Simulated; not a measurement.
# Fe10Y2, PBE: a self-consistent calculation at fixed positions

Program: an electronic-structure code (development build), plane waves with its own PAW datasets. The cell is strained, with displaced atoms. It was generated, and needn't be a real material.

## Input

Lengths are in Å, energies in eV and positions fractional. Keys for the starting density, mixing and convergence are left out.

```yaml
crystal:
  lattice:
    - [2.461647, 4.264006, -0.00052]
    - [-2.460459, 4.26332, -0.002304]
    - [0.002975, -0.002719, 8.209928]
  atoms:
    - { symbol: Fe, position: [0.523278, 0.487282, 0.260458] }
    - { symbol: Fe, position: [0.523677, 0.483207, 0.772487] }
    - { symbol: Fe, position: [0.498277, 0.01262, 0.248405] }
    - { symbol: Fe, position: [0.504922, 0.993704, 0.746673] }
    - { symbol: Fe, position: [0.015483, 0.467709, 0.251976] }
    - { symbol: Fe, position: [0.983948, 0.509382, 0.746895] }
    - { symbol: "Y", position: [0.987588, 0.017631, 0.003048] }
    - { symbol: "Y", position: [0.993426, 0.012871, 0.498437] }
    - { symbol: Fe, position: [0.314927, 0.345452, 0.998876] }
    - { symbol: Fe, position: [0.339928, 0.345658, 0.512112] }
    - { symbol: Fe, position: [0.680674, 0.627581, 0.009935] }
    - { symbol: Fe, position: [0.654927, 0.658036, 0.496031] }
kpoints:
  mp_grid: { grid: [4, 4, 3], shift: [0.0, 0.0, 0.0] }
magnetization:
  spin_polarized: false
scf:
  occupations: { method: fermi_dirac }
  lower_state_search: "off"
hamiltonian:
  pseudopotentials: { kind: paw }
  xc: pbe
basis:
  ecutwfc: 420
```

## Result

- Free energy: -52499.3142 eV per cell, -4374.9429 eV per atom (its zero depends on the PAW datasets)
- Energy extrapolated to zero smearing: -52498.7857 eV per cell
- Valence electrons: 182
- k-points at the start of the run: 26
- Spin: not polarised

Electrons near each atom are the smooth valence density's integral over a sphere (radii in Å: Fe 1.40, Y 1.40). The spheres may overlap, only waves up to 11 Å⁻¹ are summed, and the values aren't ionic charges.

| Atom | Electrons |
|---|---|
| Fe 1 | 16.03 |
| Fe 2 | 16.01 |
| Fe 3 | 15.91 |
| Fe 4 | 15.89 |
| Fe 5 | 15.99 |
| Fe 6 | 15.96 |
| Y 7 | 9.01 |
| Y 8 | 8.98 |
| Fe 9 | 15.92 |
| Fe 10 | 15.88 |
| Fe 11 | 15.97 |
| Fe 12 | 15.92 |

Long-wave Fourier components of the smooth valence density, as its integral over the cell times exp(-iG·r), in electrons:

| h k l | d, Å | Re | Im |
|---|---|---|---|
| 0 0 1 | 8.210 | 0.51 | -0.47 |
| 1 1 0 | 4.264 | -34.4 | -4.42 |
| 1 0 0 | 4.263 | -37.7 | 4.77 |
| 0 1 0 | 4.262 | -43.6 | -7.63 |
| 0 0 2 | 4.105 | -11.8 | 1.48 |
| 1 1 -1 | 3.785 | 2.22 | -0.59 |
| 0 1 -1 | 3.784 | 0.23 | -1.78 |
| 1 0 1 | 3.784 | 1.17 | 0.28 |
| 1 0 -1 | 3.783 | 3.54 | 0.54 |
| 1 1 1 | 3.783 | -2.09 | -1.35 |
| 0 1 1 | 3.781 | -5.48 | -2.06 |
| 0 1 -2 | 2.958 | 5.53 | 5.80 |
| 1 1 -2 | 2.958 | 13.7 | -5.55 |
| 1 0 2 | 2.958 | 9.58 | -6.25 |

This state isn't known to be the ground state.
